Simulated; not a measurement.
# Ga2N2, r2SCAN: a self-consistent calculation at fixed positions

Program: an electronic-structure code (development build), plane waves with its own PAW datasets. The cell matches entry 1535443 of the Crystallography Open Database, at 0.984 times its volume per atom.

## Input

Lengths are in Å, energies in eV and positions fractional. Keys for the starting density, mixing and convergence are left out.

```yaml
crystal:
  lattice:
    - [3.12944525, 0.0, 0.0]
    - [-1.56472263, 2.71018315, 0.0]
    - [0.0, 0.0, 5.09803145]
  atoms:
    - { symbol: Ga, position: [0.6667, 0.3333, 0.0] }
    - { symbol: Ga, position: [0.3334, 0.6667, 0.5] }
    - { symbol: "N", position: [0.6667, 0.3333, 0.377] }
    - { symbol: "N", position: [0.3334, 0.6667, 0.877] }
kpoints:
  mp_grid: { grid: [7, 7, 4], shift: [0.0, 0.0, 0.0] }
magnetization:
  spin_polarized: false
scf:
  occupations: { method: fermi_dirac }
hamiltonian:
  pseudopotentials: { kind: paw }
  xc: r2scan
basis:
  ecutwfc: 500
```

## Result

- Free energy: -8352.6990 eV per cell, -2088.1748 eV per atom (its zero depends on the PAW datasets)
- Energy extrapolated to zero smearing: -8352.6990 eV per cell
- Valence electrons: 36
- k-points at the start of the run: 48
- Spin: not polarised

Electrons near each atom are the smooth valence density's integral over a sphere (radii in Å: Ga 1.40, N 1.02). The spheres may overlap, only waves up to 11 Å⁻¹ are summed, and the values aren't ionic charges.

| Atom | Electrons |
|---|---|
| Ga 1 | 13.25 |
| Ga 2 | 13.25 |
| N 3 | 5.12 |
| N 4 | 5.12 |

Long-wave Fourier components of the smooth valence density, as its integral over the cell times exp(-iG·r), in electrons:

| h k l | d, Å | Re | Im |
|---|---|---|---|
| 0 1 0 | 2.710 | -11.8 | 0.00 |
| 1 0 0 | 2.710 | -11.8 | 0.00 |
| 1 -1 0 | 2.710 | -11.8 | 0.00 |
| 0 0 2 | 2.549 | 16.7 | 6.11 |
| 0 1 1 | 2.393 | -3.41 | -10.3 |
| 0 1 -1 | 2.393 | 3.41 | -10.3 |
| 1 0 1 | 2.393 | 3.41 | 10.3 |
| 1 0 -1 | 2.393 | -3.40 | 10.3 |
| 1 -1 1 | 2.393 | -3.41 | -10.3 |
| 1 -1 -1 | 2.393 | 3.40 | -10.3 |
| 0 1 2 | 1.857 | -6.67 | -1.77 |
| 0 1 -2 | 1.857 | -6.67 | 1.77 |
| 1 0 2 | 1.857 | -6.67 | -1.77 |
| 1 0 -2 | 1.857 | -6.67 | 1.78 |

This state isn't known to be the ground state.
